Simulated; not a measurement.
# B2Na2Cu4K4, PBE: a self-consistent calculation at fixed positions

Program: an electronic-structure code (development build), plane waves with its own PAW datasets. The cell is a known structure type with other elements put in, at an estimated volume. It was generated, and needn't be a real material.

## Input

Lengths are in Å, energies in eV and positions fractional. Keys for the starting density, mixing and convergence are left out.

```yaml
crystal:
  lattice:
    - [0.0, 4.93101, 0.0]
    - [6.190201, -2.465505, 0.0]
    - [-0.062851, 2.465505, -10.22186]
  atoms:
    - { symbol: B, position: [0.5, 0.0, 0.0] }
    - { symbol: Na, position: [0.29713, 0.46063, 0.86637] }
    - { symbol: Na, position: [0.70287, 0.53937, 0.13363] }
    - { symbol: Cu, position: [0.46684, 0.30779, 0.37411] }
    - { symbol: Cu, position: [0.53316, 0.69221, 0.62589] }
    - { symbol: K, position: [0.01732, 0.8547, 0.82006] }
    - { symbol: K, position: [0.98268, 0.1453, 0.17994] }
    - { symbol: B, position: [0.5, 0.5, 0.5] }
    - { symbol: Cu, position: [0.33593, 0.76023, 0.08837] }
    - { symbol: Cu, position: [0.66407, 0.23977, 0.91163] }
    - { symbol: K, position: [0.17723, 0.7629, 0.40844] }
    - { symbol: K, position: [0.82277, 0.2371, 0.59156] }
kpoints:
  mp_grid: { grid: [4, 3, 2], shift: [0.0, 0.0, 0.0] }
magnetization:
  spin_polarized: false
scf:
  occupations: { method: fermi_dirac }
  lower_state_search: "off"
hamiltonian:
  pseudopotentials: { kind: paw }
  xc: pbe
basis:
  ecutwfc: 420
```

## Result

- Free energy: -35928.6128 eV per cell, -2994.0511 eV per atom (its zero depends on the PAW datasets)
- Energy extrapolated to zero smearing: -35928.4798 eV per cell
- Valence electrons: 136
- k-points at the start of the run: 14
- Spin: not polarised

Electrons near each atom are the smooth valence density's integral over a sphere (radii in Å: B 1.15, Na 1.40, Cu 1.40, K 1.40). The spheres may overlap, only waves up to 11 Å⁻¹ are summed, and the values aren't ionic charges.

| Atom | Electrons |
|---|---|
| B 1 | 3.14 |
| Na 2 | 8.31 |
| Na 3 | 8.31 |
| Cu 4 | 18.63 |
| Cu 5 | 18.63 |
| K 6 | 7.84 |
| K 7 | 7.84 |
| B 8 | 3.17 |
| Cu 9 | 18.67 |
| Cu 10 | 18.67 |
| K 11 | 7.86 |
| K 12 | 7.86 |

Long-wave Fourier components of the smooth valence density, as its integral over the cell times exp(-iG·r), in electrons:

| h k l | d, Å | Re | Im |
|---|---|---|---|
| 0 0 1 | 10.222 | 10.1 | 0.00 |
| 0 1 0 | 6.190 | -15.8 | 0.00 |
| 0 1 -1 | 5.309 | 12.4 | 0.00 |
| 0 1 1 | 5.280 | 3.57 | 0.00 |
| 0 0 2 | 5.111 | 14.8 | 0.00 |
| 1 0 0 | 4.472 | -39.7 | 0.00 |
| 1 -1 1 | 4.472 | -39.7 | 0.00 |
| 1 0 1 | 4.468 | -8.24 | 0.00 |
| 1 -1 0 | 4.468 | -8.23 | 0.00 |
| 0 1 -2 | 3.953 | -45.5 | 0.00 |
| 0 1 2 | 3.929 | 41.8 | 0.00 |
| 1 0 -1 | 3.806 | 19.4 | 0.00 |
| 1 -1 2 | 3.806 | 19.4 | 0.00 |
| 1 0 2 | 3.798 | -8.92 | 0.00 |

This state isn't known to be the ground state.
